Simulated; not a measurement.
# Fe4As4S4, PBEsol: a self-consistent calculation at fixed positions

Program: an electronic-structure code (development build), plane waves with its own PAW datasets. The cell matches entry 9016639 of the Crystallography Open Database, at 0.981 times its volume per atom.

## Input

Lengths are in Å, energies in eV and positions fractional. Keys for the starting density, mixing and convergence are left out.

```yaml
crystal:
  lattice:
    - [5.72357764, 0.0, 0.0]
    - [0.0, 5.64698112, 0.0]
    - [-2.12050147, 0.0, 5.32291131]
  atoms:
    - { symbol: Fe, position: [0.28353, 0.99357, 0.29429] }
    - { symbol: Fe, position: [0.71647, 0.49357, 0.20571] }
    - { symbol: Fe, position: [0.71647, 0.00643, 0.70571] }
    - { symbol: Fe, position: [0.28353, 0.50643, 0.79429] }
    - { symbol: As, position: [0.14746, 0.13055, 0.86937] }
    - { symbol: As, position: [0.85254, 0.63055, 0.63063] }
    - { symbol: As, position: [0.85254, 0.86945, 0.13063] }
    - { symbol: As, position: [0.14746, 0.36945, 0.36937] }
    - { symbol: S, position: [0.6551, 0.1311, 0.3211] }
    - { symbol: S, position: [0.3449, 0.6311, 0.1789] }
    - { symbol: S, position: [0.3449, 0.8689, 0.6789] }
    - { symbol: S, position: [0.6551, 0.3689, 0.8211] }
kpoints:
  mp_grid: { grid: [4, 3, 4], shift: [0.0, 0.5, 0.5] }
magnetization:
  spin_polarized: false
scf:
  occupations: { method: fermi_dirac }
  lower_state_search: "off"
hamiltonian:
  pseudopotentials: { kind: paw }
  xc: pbesol
basis:
  ecutwfc: 420
```

## Result

- Free energy: -40594.1341 eV per cell, -3382.8445 eV per atom (its zero depends on the PAW datasets)
- Energy extrapolated to zero smearing: -40594.1209 eV per cell
- Valence electrons: 148
- k-points at the start of the run: 16
- Spin: not polarised

Electrons near each atom are the smooth valence density's integral over a sphere (radii in Å: Fe 1.40, As 1.40, S 1.32). The spheres may overlap, only waves up to 11 Å⁻¹ are summed, and the values aren't ionic charges.

| Atom | Electrons |
|---|---|
| Fe 1 | 16.51 |
| Fe 2 | 16.51 |
| Fe 3 | 16.51 |
| Fe 4 | 16.51 |
| As 5 | 14.24 |
| As 6 | 14.24 |
| As 7 | 14.24 |
| As 8 | 14.24 |
| S 9 | 5.60 |
| S 10 | 5.60 |
| S 11 | 5.60 |
| S 12 | 5.60 |

Long-wave Fourier components of the smooth valence density, as its integral over the cell times exp(-iG·r), in electrons:

| h k l | d, Å | Re | Im |
|---|---|---|---|
| 1 0 0 | 5.317 | 8.94 | 0.00 |
| 0 1 1 | 3.873 | 3.04 | 0.00 |
| 0 1 -1 | 3.873 | 3.04 | 0.00 |
| 1 1 0 | 3.871 | -16.3 | 0.00 |
| 1 -1 0 | 3.871 | 16.3 | 0.00 |
| 1 1 -1 | 3.630 | 40.5 | 0.00 |
| 1 -1 -1 | 3.630 | 40.5 | 0.00 |
| 1 0 -2 | 2.837 | -38.2 | 0.00 |
| 0 2 0 | 2.824 | 40.7 | 0.00 |
| 1 1 1 | 2.793 | -7.02 | 0.00 |
| 1 -1 1 | 2.793 | -7.02 | 0.00 |
| 0 0 2 | 2.662 | -44.0 | 0.00 |
| 2 0 0 | 2.659 | -52.2 | 0.00 |
| 1 1 -2 | 2.535 | -16.0 | 0.00 |

This state isn't known to be the ground state.
